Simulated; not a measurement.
# O8, r2SCAN: a self-consistent calculation at fixed positions

Program: an electronic-structure code (development build), plane waves with its own PAW datasets. The cell is disordered. It was generated, and needn't be a real material.

## Input

Lengths are in Å, energies in eV and positions fractional. Keys for the starting density, mixing and convergence are left out.

```yaml
crystal:
  lattice:
    - [4.958933, 0.006568, -0.524875]
    - [-0.137837, 4.299029, -0.541866]
    - [-0.644618, -0.075991, 4.794153]
  atoms:
    - { symbol: O, position: [0.172892, 0.401508, 0.276046] }
    - { symbol: O, position: [0.510996, 0.109461, 0.526616] }
    - { symbol: O, position: [0.397661, 0.799245, 0.847962] }
    - { symbol: O, position: [0.839878, 0.994347, 0.240418] }
    - { symbol: O, position: [0.107521, 0.192961, 0.687123] }
    - { symbol: O, position: [0.630479, 0.605318, 0.465564] }
    - { symbol: O, position: [0.958855, 0.65038, 0.892163] }
    - { symbol: O, position: [0.532893, 0.327674, 0.007865] }
kpoints:
  mp_grid: { grid: [4, 4, 4], shift: [0.5, 0.5, 0.0] }
magnetization:
  spin_polarized: false
scf:
  occupations: { method: fermi_dirac }
  lower_state_search: "off"
hamiltonian:
  pseudopotentials: { kind: paw }
  xc: r2scan
basis:
  ecutwfc: 500
```

## Result

- Free energy: -4502.7470 eV per cell, -562.8434 eV per atom (its zero depends on the PAW datasets)
- Energy extrapolated to zero smearing: -4502.5595 eV per cell
- Valence electrons: 48
- k-points at the start of the run: 32
- Spin: not polarised

Electrons near each atom are the smooth valence density's integral over a sphere (radii in Å: O 0.95). The spheres may overlap, only waves up to 11 Å⁻¹ are summed, and the values aren't ionic charges.

| Atom | Electrons |
|---|---|
| O 1 | 5.00 |
| O 2 | 5.02 |
| O 3 | 5.02 |
| O 4 | 5.01 |
| O 5 | 5.01 |
| O 6 | 5.02 |
| O 7 | 5.01 |
| O 8 | 5.01 |

Long-wave Fourier components of the smooth valence density, as its integral over the cell times exp(-iG·r), in electrons:

| h k l | d, Å | Re | Im |
|---|---|---|---|
| 1 0 0 | 4.838 | -3.65 | -0.05 |
| 0 0 1 | 4.652 | -0.48 | 1.44 |
| 0 1 0 | 4.290 | -1.14 | -3.08 |
| 1 0 -1 | 3.850 | -1.95 | 0.03 |
| 0 1 -1 | 3.406 | 0.40 | 2.01 |
| 1 -1 0 | 3.295 | 3.63 | 1.19 |
| 1 1 0 | 3.131 | -4.85 | 2.14 |
| 1 0 1 | 3.010 | 6.85 | -2.39 |
| 1 1 -1 | 2.983 | -4.62 | 6.74 |
| 0 1 1 | 2.950 | -5.89 | 4.46 |
| 1 -1 -1 | 2.760 | -9.37 | 0.85 |
| 1 -1 1 | 2.622 | 1.89 | -7.87 |
| 2 0 0 | 2.419 | 7.66 | -3.39 |
| 2 0 -1 | 2.396 | 3.92 | 0.40 |

This state isn't known to be the ground state.
